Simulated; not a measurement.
# O2NaMn, LC-ωPBE: a self-consistent calculation at fixed positions

Program: an electronic-structure code (development build), plane waves with its own PAW datasets. The cell is a known structure type with other elements put in, at an estimated volume. It was generated, and needn't be a real material.

## Input

Lengths are in Å, energies in eV and positions fractional. Keys for the starting density, mixing and convergence are left out.

```yaml
crystal:
  lattice:
    - [2.75669032, 0.0, 0.0]
    - [1.37798431, 5.26270991, 0.0]
    - [1.37686023, -0.03367634, 3.18689646]
  atoms:
    - { symbol: O, position: [0.425, 0.23, 0.92] }
    - { symbol: O, position: [0.575, 0.77, 0.08] }
    - { symbol: Na, position: [0.0, 0.5, 0.5] }
    - { symbol: Mn, position: [0.0, 0.0, 0.0], spin: 4.5 }
kpoints:
  mp_grid: { grid: [7, 4, 6], shift: [0, 0, 0] }
magnetization:
  spin_polarized: true
scf:
  occupations: { method: fermi_dirac }
hamiltonian:
  pseudopotentials: { kind: paw }
  xc: lc_wpbe
basis:
  ecutwfc: 420
```

## Result

- Free energy: -6525.5899 eV per cell, -1631.3975 eV per atom (its zero depends on the PAW datasets)
- Energy extrapolated to zero smearing: -6525.5899 eV per cell
- Valence electrons: 36
- k-points at the start of the run: 86
- Spin: collinear
- Total spin moment of the cell: about 4.0 μB

Electrons near each atom are the smooth valence density's integral over a sphere (radii in Å: O 0.95, Na 1.40, Mn 1.40). The spheres may overlap, only waves up to 11 Å⁻¹ are summed, and the values aren't ionic charges. The spin moments are the program's own, from other spheres that don't overlap.

| Atom | Electrons | Spin moment, μB |
|---|---|---|
| O 1 | 5.79 | 0.07 |
| O 2 | 5.79 | 0.07 |
| Na 3 | 8.49 | 0.00 |
| Mn 4 | 15.51 | 3.14 |

Long-wave Fourier components of the smooth valence density, as the integral over the cell of the density times exp(-iG·r), in electrons:

| h k l | d, Å | Re | Im |
|---|---|---|---|
| 0 1 0 | 5.262 | 6.28 | 0.00 |
| 0 0 1 | 3.187 | 12.1 | 0.00 |
| 0 1 -1 | 2.739 | 12.9 | 0.00 |
| 0 1 1 | 2.713 | 21.0 | 0.00 |
| 0 2 0 | 2.631 | 7.63 | 0.00 |
| 1 1 0 | 2.463 | -1.58 | 0.00 |
| 1 0 1 | 2.462 | -1.57 | 0.00 |
| 1 0 0 | 2.458 | 8.07 | 0.00 |
| 1 1 1 | 2.457 | 8.07 | 0.00 |
| 1 2 0 | 2.056 | 17.9 | 0.00 |
| 1 -1 1 | 2.056 | 17.9 | 0.00 |
| 1 -1 0 | 2.048 | 4.34 | 0.00 |
| 1 2 1 | 2.048 | 4.34 | 0.00 |
| 0 2 -1 | 2.040 | -3.77 | 0.00 |

This state isn't known to be the ground state.
